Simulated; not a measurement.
# S4ZnIn2, PBE: a self-consistent calculation at fixed positions

Program: an electronic-structure code (development build), plane waves with its own PAW datasets. The cell matches entry 8103710 of the Crystallography Open Database, at 0.982 times its volume per atom.

## Input

Lengths are in Å, energies in eV and positions fractional. Keys for the starting density, mixing and convergence are left out.

```yaml
crystal:
  lattice:
    - [3.827007, 0.0, 0.0]
    - [-1.913504, 3.314288, 0.0]
    - [-1.913504, 1.104763, 12.279555]
  atoms:
    - { symbol: S, position: [0.459, 0.541, 0.377] }
    - { symbol: S, position: [0.294, 0.706, 0.882] }
    - { symbol: S, position: [0.872, 0.128, 0.616] }
    - { symbol: S, position: [0.04, 0.96, 0.12] }
    - { symbol: Zn, position: [0.396, 0.604, 0.188] }
    - { symbol: In, position: [0.166, 0.834, 0.498] }
    - { symbol: In, position: [0.937, 0.063, 0.811] }
kpoints:
  mp_grid: { grid: [5, 5, 2], shift: [0.5, 0.5, 0.5] }
magnetization:
  spin_polarized: false
scf:
  occupations: { method: fermi_dirac }
  lower_state_search: "off"
hamiltonian:
  pseudopotentials: { kind: paw }
  xc: pbe
basis:
  ecutwfc: 420
```

## Result

- Free energy: -18126.4294 eV per cell, -2589.4899 eV per atom (its zero depends on the PAW datasets)
- Energy extrapolated to zero smearing: -18126.4214 eV per cell
- Valence electrons: 62
- k-points at the start of the run: 15
- Spin: not polarised

Electrons near each atom are the smooth valence density's integral over a sphere (radii in Å: S 1.32, Zn 1.40, In 1.40). The spheres may overlap, only waves up to 11 Å⁻¹ are summed, and the values aren't ionic charges.

| Atom | Electrons |
|---|---|
| S 1 | 5.32 |
| S 2 | 5.49 |
| S 3 | 5.42 |
| S 4 | 5.34 |
| Zn 5 | 11.42 |
| In 6 | 11.39 |
| In 7 | 11.74 |

Long-wave Fourier components of the smooth valence density, as its integral over the cell times exp(-iG·r), in electrons:

| h k l | d, Å | Re | Im |
|---|---|---|---|
| 0 0 1 | 12.280 | -3.29 | 0.24 |
| 0 0 2 | 6.140 | -3.11 | 0.19 |
| 0 0 3 | 4.093 | -26.6 | -0.14 |
| 1 -1 -1 | 3.301 | 5.94 | 11.6 |
| 0 1 0 | 3.301 | 5.95 | 11.6 |
| 1 0 0 | 3.301 | 5.95 | -11.6 |
| 1 -1 0 | 3.262 | 6.55 | 11.8 |
| 0 1 1 | 3.262 | 6.56 | 11.8 |
| 1 0 -1 | 3.262 | 6.56 | -11.8 |
| 0 1 -1 | 3.119 | -9.99 | -16.0 |
| 1 -1 -2 | 3.119 | -9.99 | -16.0 |
| 1 0 1 | 3.119 | -9.99 | 16.0 |
| 0 0 4 | 3.070 | -2.74 | 0.87 |
| 0 1 2 | 3.023 | 4.65 | 6.91 |

This state isn't known to be the ground state.
